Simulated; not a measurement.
# Si2Al2Sr, PBE: a self-consistent calculation at fixed positions

Program: an electronic-structure code (development build), plane waves with its own PAW datasets. The cell is a known structure type with other elements put in, at an estimated volume. It was generated, and needn't be a real material.

## Input

Lengths are in Å, energies in eV and positions fractional. Keys for the starting density, mixing and convergence are left out.

```yaml
crystal:
  lattice:
    - [2.417096, 4.186528, 0.0]
    - [-2.417096, 4.186528, 0.0]
    - [0.0, 0.0, 5.043678]
  atoms:
    - { symbol: Si, position: [0.3333, 0.3334, 0.0976] }
    - { symbol: Si, position: [0.6667, 0.6666, 0.9024] }
    - { symbol: Al, position: [0.3333, 0.3334, 0.4589] }
    - { symbol: Al, position: [0.6667, 0.6666, 0.5411] }
    - { symbol: Sr, position: [0.0, 0.0, 0.0] }
kpoints:
  mp_grid: { grid: [4, 4, 4], shift: [0.0, 0.0, 0.5] }
magnetization:
  spin_polarized: false
scf:
  occupations: { method: fermi_dirac, width: 0.0858 }
  lower_state_search: "off"
hamiltonian:
  pseudopotentials: { kind: paw }
  xc: pbe
basis:
  ecutwfc: 420
```

## Result

- Free energy: -5882.4579 eV per cell, -1176.4916 eV per atom (its zero depends on the PAW datasets)
- Energy extrapolated to zero smearing: -5882.4166 eV per cell
- Valence electrons: 24
- k-points at the start of the run: 20
- Spin: not polarised

Electrons near each atom are the smooth valence density's integral over a sphere (radii in Å: Si 1.40, Al 1.40, Sr 1.40). The spheres may overlap, only waves up to 11 Å⁻¹ are summed, and the values aren't ionic charges.

| Atom | Electrons |
|---|---|
| Si 1 | 3.67 |
| Si 2 | 3.67 |
| Al 3 | 2.53 |
| Al 4 | 2.53 |
| Sr 5 | 8.28 |

Long-wave Fourier components of the smooth valence density, as its integral over the cell times exp(-iG·r), in electrons:

| h k l | d, Å | Re | Im |
|---|---|---|---|
| 0 0 1 | 5.044 | 8.24 | 0.00 |
| 0 1 0 | 4.186 | 2.92 | 0.00 |
| 1 0 0 | 4.186 | 2.92 | 0.00 |
| 1 1 0 | 4.186 | 2.92 | 0.00 |
| 0 1 1 | 3.221 | 2.72 | 0.00 |
| 0 1 -1 | 3.221 | 6.43 | 0.00 |
| 1 0 1 | 3.221 | 2.72 | 0.00 |
| 1 0 -1 | 3.221 | 6.43 | 0.00 |
| 1 1 1 | 3.221 | 6.43 | 0.00 |
| 1 1 -1 | 3.221 | 2.72 | 0.00 |
| 0 0 2 | 2.522 | 3.83 | 0.00 |
| 1 2 0 | 2.417 | 4.44 | 0.00 |
| 1 -1 0 | 2.417 | 4.44 | 0.00 |
| 2 1 0 | 2.417 | 4.44 | 0.00 |

This state isn't known to be the ground state.
